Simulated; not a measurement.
# Na3Zr2Se6, r2SCAN: a self-consistent calculation at fixed positions

Program: an electronic-structure code (development build), plane waves with its own PAW datasets. The cell is a crystal's, with a point defect. It was generated, and needn't be a real material.

## Input

Lengths are in Å, energies in eV and positions fractional. Keys for the starting density, mixing and convergence are left out.

```yaml
crystal:
  lattice:
    - [6.967388, -0.000239, -0.00082]
    - [3.483901, -6.052606, -0.000615]
    - [2.355016, -0.000315, -6.918107]
  atoms:
    - { symbol: Na, position: [0.993905, 0.01137, 0.004162] }
    - { symbol: Na, position: [0.861265, 0.306259, 0.496598] }
    - { symbol: Zr, position: [0.663942, 0.661514, 0.998148] }
    - { symbol: Zr, position: [0.337764, 0.332986, 0.003126] }
    - { symbol: Na, position: [0.494868, 0.006266, 0.501447] }
    - { symbol: Se, position: [0.934665, 0.637441, 0.218334] }
    - { symbol: Se, position: [0.441133, 0.634871, 0.779287] }
    - { symbol: Se, position: [0.077818, 0.361235, 0.77819] }
    - { symbol: Se, position: [0.55975, 0.368986, 0.224404] }
    - { symbol: Se, position: [0.267166, 0.001619, 0.214067] }
    - { symbol: Se, position: [0.718099, 0.00763, 0.765788] }
kpoints:
  mp_grid: { grid: [3, 3, 3], shift: [0.0, 0.5, 0.5] }
magnetization:
  spin_polarized: false
scf:
  occupations: { method: fermi_dirac, width: 0.014 }
  lower_state_search: "off"
hamiltonian:
  pseudopotentials: { kind: paw }
  xc: r2scan
basis:
  ecutwfc: 500
```

## Result

- Free energy: -45739.8063 eV per cell, -4158.1642 eV per atom (its zero depends on the PAW datasets)
- Energy extrapolated to zero smearing: -45739.8031 eV per cell
- Valence electrons: 147
- k-points at the start of the run: 14
- Spin: not polarised

Electrons near each atom are the smooth valence density's integral over a sphere (radii in Å: Na 1.40, Zr 1.40, Se 1.40). The spheres may overlap, only waves up to 11 Å⁻¹ are summed, and the values aren't ionic charges.

| Atom | Electrons |
|---|---|
| Na 1 | 8.28 |
| Na 2 | 8.23 |
| Zr 3 | 9.80 |
| Zr 4 | 9.82 |
| Na 5 | 8.21 |
| Se 6 | 15.08 |
| Se 7 | 15.11 |
| Se 8 | 15.07 |
| Se 9 | 15.10 |
| Se 10 | 15.12 |
| Se 11 | 15.08 |

Long-wave Fourier components of the smooth valence density, as its integral over the cell times exp(-iG·r), in electrons:

| h k l | d, Å | Re | Im |
|---|---|---|---|
| 0 0 1 | 6.918 | 27.3 | -0.08 |
| 0 1 0 | 6.053 | -5.69 | -9.28 |
| 1 1 0 | 5.792 | -9.20 | -6.75 |
| 1 0 0 | 5.792 | -9.87 | 5.05 |
| 1 1 1 | 5.229 | -1.44 | 3.17 |
| 1 0 1 | 5.228 | -4.44 | -9.33 |
| 0 1 1 | 4.555 | -7.18 | 7.56 |
| 0 1 -1 | 4.555 | -8.46 | 6.47 |
| 1 0 -1 | 3.927 | 6.65 | -4.82 |
| 1 1 -1 | 3.927 | 6.54 | 5.75 |
| 0 0 2 | 3.459 | -32.4 | -3.13 |
| 1 2 0 | 3.442 | 3.84 | -1.11 |
| 1 -1 0 | 3.442 | 5.06 | 2.31 |
| 2 1 1 | 3.438 | -2.01 | 1.82 |

This state isn't known to be the ground state.
